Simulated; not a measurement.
# Ho4Ni4Ge4, PBE: a self-consistent calculation at fixed positions

Program: an electronic-structure code (development build), plane waves with its own PAW datasets. The cell is disordered. It was generated, and needn't be a real material.

## Input

Lengths are in Å, energies in eV and positions fractional. Keys for the starting density, mixing and convergence are left out.

```yaml
crystal:
  lattice:
    - [6.264679, 0.538007, -0.045002]
    - [-0.334575, 5.776429, -0.518425]
    - [0.357294, -0.476355, 6.480848]
  atoms:
    - { symbol: Ho, position: [0.361919, 0.880664, 0.261849] }
    - { symbol: Ho, position: [0.910145, 0.61183, 0.241987] }
    - { symbol: Ho, position: [0.143557, 0.708793, 0.819465] }
    - { symbol: Ho, position: [0.386771, 0.168619, 0.740695] }
    - { symbol: Ni, position: [0.113378, 0.280711, 0.441274] }
    - { symbol: Ni, position: [0.436495, 0.518519, 0.493182] }
    - { symbol: Ni, position: [0.68418, 0.953194, 0.967356] }
    - { symbol: Ni, position: [0.012676, 0.17154, 0.997236] }
    - { symbol: Ge, position: [0.685621, 0.808456, 0.605381] }
    - { symbol: Ge, position: [0.597496, 0.549504, 0.947655] }
    - { symbol: Ge, position: [0.320928, 0.390348, 0.151872] }
    - { symbol: Ge, position: [0.807102, 0.091581, 0.303616] }
kpoints:
  mp_grid: { grid: [3, 3, 3], shift: [0.5, 0.5, 0.0] }
magnetization:
  spin_polarized: false
scf:
  occupations: { method: fermi_dirac }
  lower_state_search: "off"
hamiltonian:
  pseudopotentials: { kind: paw }
  xc: pbe
basis:
  ecutwfc: 420
```

## Result

- Free energy: -85808.7328 eV per cell, -7150.7277 eV per atom (its zero depends on the PAW datasets)
- Energy extrapolated to zero smearing: -85807.3839 eV per cell
- Valence electrons: 212
- k-points at the start of the run: 14
- Spin: not polarised

Electrons near each atom are the smooth valence density's integral over a sphere (radii in Å: Ho 1.40, Ni 1.38, Ge 1.40). The spheres may overlap, only waves up to 11 Å⁻¹ are summed, and the values aren't ionic charges.

| Atom | Electrons |
|---|---|
| Ho 1 | 19.09 |
| Ho 2 | 19.12 |
| Ho 3 | 19.00 |
| Ho 4 | 19.17 |
| Ni 5 | 17.67 |
| Ni 6 | 17.68 |
| Ni 7 | 17.79 |
| Ni 8 | 17.57 |
| Ge 9 | 13.08 |
| Ge 10 | 13.08 |
| Ge 11 | 13.27 |
| Ge 12 | 13.02 |

Long-wave Fourier components of the smooth valence density, as its integral over the cell times exp(-iG·r), in electrons:

| h k l | d, Å | Re | Im |
|---|---|---|---|
| 0 0 1 | 6.412 | 12.3 | -15.2 |
| 1 0 0 | 6.279 | -8.03 | -15.0 |
| 0 1 0 | 5.726 | 1.17 | 2.43 |
| 0 1 -1 | 4.674 | 18.4 | -3.76 |
| 1 0 1 | 4.595 | 15.1 | -3.76 |
| 1 0 -1 | 4.385 | 4.76 | 30.0 |
| 1 1 0 | 4.308 | -20.5 | 5.25 |
| 1 -1 0 | 4.158 | 21.7 | 29.9 |
| 0 1 1 | 3.957 | 10.7 | 9.68 |
| 1 -1 1 | 3.758 | 7.33 | 4.37 |
| 1 1 -1 | 3.741 | 24.7 | 4.49 |
| 1 1 1 | 3.431 | -9.52 | 3.65 |
| 1 -1 -1 | 3.270 | -23.3 | -12.5 |
| 0 0 2 | 3.206 | -0.75 | 19.7 |

This state isn't known to be the ground state.
